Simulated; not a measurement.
# Be2Os2, a composed functional: a self-consistent calculation at fixed positions

Program: an electronic-structure code (development build), plane waves with its own PAW datasets. The cell is a known structure type with other elements put in, then strained and with its atoms displaced. It was generated, and needn't be a real material.

## Input

Lengths are in Å, energies in eV and positions fractional. Keys for the starting density, mixing and convergence are left out.

```yaml
crystal:
  lattice:
    - [3.028032, -0.001223, -0.003997]
    - [-1.515076, 2.626924, -0.002231]
    - [-0.006491, -0.007931, 4.91776]
  atoms:
    - { symbol: Be, position: [0.337956, 0.673543, 0.999692] }
    - { symbol: Be, position: [0.657554, 0.333307, 0.495335] }
    - { symbol: Os, position: [0.332668, 0.670992, 0.376378] }
    - { symbol: Os, position: [0.655405, 0.318728, 0.872174] }
kpoints:
  mp_grid: { grid: [7, 7, 4], shift: [0.5, 0.0, 0.0] }
magnetization:
  spin_polarized: false
scf:
  occupations: { method: fermi_dirac }
  lower_state_search: "off"
hamiltonian:
  pseudopotentials: { kind: paw }
  xc: { exchange: slater, correlation: lda }
basis:
  ecutwfc: 420
```

## Result

- Free energy: -22402.2157 eV per cell, -5600.5539 eV per atom (its zero depends on the PAW datasets)
- Energy extrapolated to zero smearing: -22402.1747 eV per cell
- Valence electrons: 36
- k-points at the start of the run: 99
- Spin: not polarised

Electrons near each atom are the smooth valence density's integral over a sphere (radii in Å: Be 1.31, Os 1.40). The spheres may overlap, only waves up to 11 Å⁻¹ are summed, and the values aren't ionic charges.

| Atom | Electrons |
|---|---|
| Be 1 | 6.19 |
| Be 2 | 6.34 |
| Os 3 | 15.72 |
| Os 4 | 15.69 |

Long-wave Fourier components of the smooth valence density, as its integral over the cell times exp(-iG·r), in electrons:

| h k l | d, Å | Re | Im |
|---|---|---|---|
| 0 0 1 | 4.918 | -0.24 | 0.20 |
| 0 1 0 | 2.626 | -7.57 | -0.21 |
| 1 -1 0 | 2.624 | -8.75 | -0.06 |
| 1 0 0 | 2.622 | -8.90 | -0.32 |
| 0 0 2 | 2.459 | 0.85 | 14.4 |
| 0 1 -1 | 2.320 | -8.04 | -7.86 |
| 1 0 -1 | 2.318 | 7.74 | 7.61 |
| 1 -1 -1 | 2.316 | -7.91 | -7.23 |
| 1 -1 1 | 2.315 | 8.06 | -7.26 |
| 0 1 1 | 2.313 | 8.71 | -7.39 |
| 1 0 1 | 2.310 | -8.14 | 6.86 |
| 0 1 -2 | 1.798 | -0.13 | 3.91 |
| 1 0 -2 | 1.797 | -0.20 | 4.21 |
| 1 -1 -2 | 1.795 | -0.05 | 4.51 |

This state isn't known to be the ground state.
